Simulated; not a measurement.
# Se6AuO2, PBEsol with spin-orbit coupling: a self-consistent calculation at fixed positions

Program: an electronic-structure code (development build), plane waves with its own PAW datasets. The cell is a known structure type with other elements put in, at an estimated volume. It was generated, and needn't be a real material.

## Input

Lengths are in Å, energies in eV and positions fractional. Keys for the starting density, mixing and convergence are left out.

```yaml
crystal:
  lattice:
    - [6.141226, 0.0, 0.0]
    - [-1.290845, 6.035652, 0.0]
    - [-0.07509, -1.266989, 6.095828]
  atoms:
    - { symbol: Se, position: [0.0836, 0.7671, 0.6794] }
    - { symbol: Se, position: [0.9164, 0.2329, 0.3206] }
    - { symbol: Se, position: [0.3057, 0.9531, 0.2026] }
    - { symbol: Se, position: [0.6943, 0.0469, 0.7974] }
    - { symbol: Au, position: [0.0, 0.0, 0.0] }
    - { symbol: O, position: [0.5392, 0.4276, 0.5536] }
    - { symbol: O, position: [0.4608, 0.5724, 0.4464] }
    - { symbol: Se, position: [0.2282, 0.3219, 0.9101] }
    - { symbol: Se, position: [0.7718, 0.6781, 0.0899] }
kpoints:
  mp_grid: { grid: [3, 3, 3], shift: [0.5, 0.5, 0.0] }
magnetization:
  noncollinear: true
  spin_orbit: true
scf:
  occupations: { method: gaussian, width: 0.0278 }
hamiltonian:
  pseudopotentials: { kind: paw_fr }
  xc: pbesol
basis:
  ecutwfc: 420
```

## Result

- Free energy: -46699.0025 eV per cell, -5188.7781 eV per atom (its zero depends on the PAW datasets)
- Energy extrapolated to zero smearing: -46699.0000 eV per cell
- Valence electrons: 127
- k-points at the start of the run: 14
- Spin: spinor wavefunctions, with every site's spin moment under 0.01 μB

Electrons near each atom are the smooth valence density's integral over a sphere (radii in Å: Se 1.40, Au 1.40, O 0.95). The spheres may overlap, only waves up to 11 Å⁻¹ are summed, and the values aren't ionic charges.

| Atom | Electrons |
|---|---|
| Se 1 | 14.75 |
| Se 2 | 14.75 |
| Se 3 | 14.76 |
| Se 4 | 14.76 |
| Au 5 | 18.59 |
| O 6 | 5.51 |
| O 7 | 5.51 |
| Se 8 | 14.74 |
| Se 9 | 14.74 |

Long-wave Fourier components of the smooth valence density, as its integral over the cell times exp(-iG·r), in electrons:

| h k l | d, Å | Re | Im |
|---|---|---|---|
| 0 0 1 | 6.096 | 26.4 | 0.00 |
| 1 0 0 | 5.996 | 24.6 | 0.00 |
| 0 1 0 | 5.909 | 24.4 | 0.00 |
| 0 1 -1 | 4.754 | 22.7 | 0.00 |
| 1 -1 0 | 4.753 | 18.6 | 0.00 |
| 1 0 -1 | 4.398 | 13.5 | 0.00 |
| 1 0 1 | 4.161 | 15.7 | 0.00 |
| 1 -1 1 | 3.987 | 20.7 | 0.00 |
| 0 1 1 | 3.868 | 16.6 | 0.00 |
| 1 1 0 | 3.817 | 12.9 | 0.00 |
| 1 -1 -1 | 3.548 | 26.5 | 0.00 |
| 1 1 -1 | 3.509 | 23.3 | 0.00 |
| 0 0 2 | 3.048 | -4.12 | 0.00 |
| 1 1 1 | 3.017 | -59.7 | 0.00 |

A later search on this cell and these settings reached a state 30 meV per atom lower, so the state above isn't the ground state.
